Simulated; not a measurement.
# Ga2SiMn3Ho3, PBE: a self-consistent calculation at fixed positions

Program: an electronic-structure code (development build), plane waves with its own PAW datasets. The cell matches entry 1532928 of the Crystallography Open Database, at 1.010 times its volume per atom.

## Input

Lengths are in Å, energies in eV and positions fractional. Keys for the starting density, mixing and convergence are left out.

```yaml
crystal:
  lattice:
    - [3.484078, 6.0346, 0.0]
    - [-3.484078, 6.0346, 0.0]
    - [0.0, 0.0, 4.253746]
  atoms:
    - { symbol: Ga, position: [0.3333, 0.3334, 0.0] }
    - { symbol: Ga, position: [0.6667, 0.6666, 0.0] }
    - { symbol: Si, position: [0.0, 0.0, 0.5] }
    - { symbol: Mn, position: [0.237, 0.763, 0.0] }
    - { symbol: Mn, position: [0.763, 0.0, 0.0] }
    - { symbol: Mn, position: [0.0, 0.237, 0.0] }
    - { symbol: Ho, position: [0.567, 0.433, 0.5] }
    - { symbol: Ho, position: [0.433, 0.0, 0.5] }
    - { symbol: Ho, position: [0.0, 0.567, 0.5] }
kpoints:
  mp_grid: { grid: [3, 3, 4], shift: [0.0, 0.0, 0.5] }
magnetization:
  spin_polarized: false
scf:
  occupations: { method: fermi_dirac }
  lower_state_search: "off"
hamiltonian:
  pseudopotentials: { kind: paw }
  xc: pbe
basis:
  ecutwfc: 420
```

## Result

- Free energy: -53848.9697 eV per cell, -5983.2189 eV per atom (its zero depends on the PAW datasets)
- Energy extrapolated to zero smearing: -53847.8378 eV per cell
- Valence electrons: 138
- k-points at the start of the run: 8
- Spin: not polarised

Electrons near each atom are the smooth valence density's integral over a sphere (radii in Å: Ga 1.40, Si 1.40, Mn 1.40, Ho 1.40). The spheres may overlap, only waves up to 11 Å⁻¹ are summed, and the values aren't ionic charges.

| Atom | Electrons |
|---|---|
| Ga 1 | 12.20 |
| Ga 2 | 12.20 |
| Si 3 | 3.22 |
| Mn 4 | 14.24 |
| Mn 5 | 14.23 |
| Mn 6 | 14.24 |
| Ho 7 | 18.96 |
| Ho 8 | 18.96 |
| Ho 9 | 18.96 |

Long-wave Fourier components of the smooth valence density, as its integral over the cell times exp(-iG·r), in electrons:

| h k l | d, Å | Re | Im |
|---|---|---|---|
| 0 1 0 | 6.035 | -8.21 | 0.00 |
| 1 1 0 | 6.035 | -8.20 | 0.00 |
| 1 0 0 | 6.035 | -8.20 | 0.00 |
| 0 0 1 | 4.254 | 7.00 | 0.00 |
| 1 2 0 | 3.484 | -5.41 | -2.58 |
| 1 -1 0 | 3.484 | -5.41 | -2.58 |
| 2 1 0 | 3.484 | -5.41 | 2.58 |
| 0 1 1 | 3.477 | 14.0 | 0.00 |
| 0 1 -1 | 3.477 | 14.0 | 0.00 |
| 1 0 1 | 3.477 | 14.0 | 0.00 |
| 1 0 -1 | 3.477 | 14.0 | 0.00 |
| 1 1 1 | 3.477 | 14.0 | 0.00 |
| 1 1 -1 | 3.477 | 14.0 | 0.00 |
| 0 2 0 | 3.017 | 13.6 | 0.00 |

This state isn't known to be the ground state.
